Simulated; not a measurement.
# Ge4Zr2Be4, PBEsol: a self-consistent calculation at fixed positions

Program: an electronic-structure code (development build), plane waves with its own PAW datasets. The cell is a known structure type with other elements put in, then strained and with its atoms displaced. It was generated, and needn't be a real material.

## Input

Lengths are in Å, energies in eV and positions fractional. Keys for the starting density, mixing and convergence are left out.

```yaml
crystal:
  lattice:
    - [3.696607, -0.018599, 0.073631]
    - [-0.018599, 3.743284, 0.015314]
    - [0.181696, 0.037789, 9.265335]
  atoms:
    - { symbol: Ge, position: [0.245241, 0.236725, 0.36224] }
    - { symbol: Ge, position: [0.718657, 0.757794, 0.62701] }
    - { symbol: Zr, position: [0.271325, 0.236778, 0.754338] }
    - { symbol: Zr, position: [0.767127, 0.772878, 0.249176] }
    - { symbol: Be, position: [0.214051, 0.281876, 0.096568] }
    - { symbol: Be, position: [0.756778, 0.749873, 0.886715] }
    - { symbol: Ge, position: [0.745054, 0.207488, 0.991393] }
    - { symbol: Ge, position: [0.229465, 0.76877, 0.997849] }
    - { symbol: Be, position: [0.764353, 0.260625, 0.499428] }
    - { symbol: Be, position: [0.284448, 0.708726, 0.504246] }
kpoints:
  mp_grid: { grid: [5, 5, 2], shift: [0.5, 0.0, 0.5] }
magnetization:
  spin_polarized: false
scf:
  occupations: { method: fermi_dirac }
  lower_state_search: "off"
hamiltonian:
  pseudopotentials: { kind: paw }
  xc: pbesol
basis:
  ecutwfc: 420
```

## Result

- Free energy: -25631.3361 eV per cell, -2563.1336 eV per atom (its zero depends on the PAW datasets)
- Energy extrapolated to zero smearing: -25631.2620 eV per cell
- Valence electrons: 88
- k-points at the start of the run: 25
- Spin: not polarised

Electrons near each atom are the smooth valence density's integral over a sphere (radii in Å: Ge 1.40, Zr 1.40, Be 1.31). The spheres may overlap, only waves up to 11 Å⁻¹ are summed, and the values aren't ionic charges.

| Atom | Electrons |
|---|---|
| Ge 1 | 13.50 |
| Ge 2 | 13.59 |
| Zr 3 | 10.13 |
| Zr 4 | 10.09 |
| Be 5 | 2.90 |
| Be 6 | 2.91 |
| Ge 7 | 13.86 |
| Ge 8 | 13.85 |
| Be 9 | 2.34 |
| Be 10 | 2.41 |

Long-wave Fourier components of the smooth valence density, as its integral over the cell times exp(-iG·r), in electrons:

| h k l | d, Å | Re | Im |
|---|---|---|---|
| 0 0 1 | 9.260 | 8.31 | 0.48 |
| 0 0 2 | 4.630 | 7.01 | 1.84 |
| 0 1 0 | 3.743 | 6.79 | 0.26 |
| 1 0 0 | 3.694 | -0.78 | -0.07 |
| 0 1 1 | 3.481 | 0.81 | -0.85 |
| 1 0 1 | 3.479 | -0.51 | -4.07 |
| 0 1 -1 | 3.460 | 5.69 | 0.06 |
| 1 0 -1 | 3.385 | 5.74 | 2.96 |
| 0 0 3 | 3.087 | 32.9 | 3.60 |
| 1 0 2 | 2.945 | 18.4 | 3.22 |
| 0 1 2 | 2.923 | 20.9 | 2.30 |
| 0 1 -2 | 2.899 | -17.0 | 0.71 |
| 1 0 -2 | 2.833 | -15.9 | -0.81 |
| 1 -1 0 | 2.643 | 10.2 | 1.15 |

This state isn't known to be the ground state.
